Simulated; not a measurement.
# Ga4P4, a composed functional: a self-consistent calculation at fixed positions

Program: an electronic-structure code (development build), plane waves with its own PAW datasets. The cell is strained, with displaced atoms. It was generated, and needn't be a real material.

## Input

Lengths are in Å, energies in eV and positions fractional. Keys for the starting density, mixing and convergence are left out.

```yaml
crystal:
  lattice:
    - [-2.780524, -0.001163, 2.766207]
    - [2.786203, -5.509411, 2.774211]
    - [2.785755, 5.506638, 2.769113]
  atoms:
    - { symbol: Ga, position: [0.005518, 0.975057, 0.051624] }
    - { symbol: Ga, position: [0.965923, 0.488286, 0.528315] }
    - { symbol: Ga, position: [0.49186, 0.020438, 0.498015] }
    - { symbol: Ga, position: [0.56719, 0.555534, 0.006909] }
    - { symbol: P, position: [0.972247, 0.124668, 0.335439] }
    - { symbol: P, position: [0.00348, 0.649329, 0.897502] }
    - { symbol: P, position: [0.506976, 0.114364, 0.871015] }
    - { symbol: P, position: [0.452077, 0.627762, 0.367361] }
kpoints:
  mp_grid: { grid: [3, 2, 2], shift: [0, 0, 0] }
magnetization:
  spin_polarized: false
scf:
  occupations: { method: fermi_dirac }
hamiltonian:
  pseudopotentials: { kind: paw }
  xc:
    exchange: pbe
    correlation: pbe
    exx: { coeff: 0.49, omega: 0.148 }
basis:
  ecutwfc: 420
```

## Result

The hybrid ran on the mesh above. Its free energy and density were then corrected to a 5×3×3 mesh, by adding the change that a PBE run showed between the two meshes.

- Free energy: -18161.8097 eV per cell, -2270.2262 eV per atom (its zero depends on the PAW datasets)
- Valence electrons: 72
- k-points at the start of the run: 8
- Spin: not polarised

Electrons near each atom are the smooth valence density's integral over a sphere (radii in Å: Ga 1.40, P 1.39). The spheres may overlap, only waves up to 11 Å⁻¹ are summed, and the values aren't ionic charges.

| Atom | Electrons |
|---|---|
| Ga 1 | 12.81 |
| Ga 2 | 11.95 |
| Ga 3 | 12.04 |
| Ga 4 | 12.29 |
| P 5 | 5.20 |
| P 6 | 5.09 |
| P 7 | 4.37 |
| P 8 | 4.52 |

Long-wave Fourier components of the smooth valence density, as its integral over the cell times exp(-iG·r), in electrons:

| h k l | d, Å | Re | Im |
|---|---|---|---|
| 0 1 0 | 6.400 | 1.33 | 4.05 |
| 0 0 1 | 6.396 | 0.84 | -3.41 |
| 0 1 -1 | 5.508 | -0.17 | 12.6 |
| 0 1 1 | 3.930 | 0.77 | 2.74 |
| 1 0 0 | 3.922 | 0.80 | 5.22 |
| 1 0 -1 | 3.350 | 1.84 | 3.85 |
| 1 -1 0 | 3.350 | -0.64 | -4.90 |
| 1 1 0 | 3.338 | -1.44 | -6.43 |
| 1 0 1 | 3.337 | 0.82 | 0.85 |
| 0 2 -1 | 3.328 | -2.57 | -0.97 |
| 0 1 -2 | 3.326 | -2.49 | 4.86 |
| 0 2 0 | 3.200 | 34.0 | -12.3 |
| 0 0 2 | 3.198 | 34.2 | -1.34 |
| 1 1 -1 | 3.196 | 32.8 | 9.44 |

This state isn't known to be the ground state.
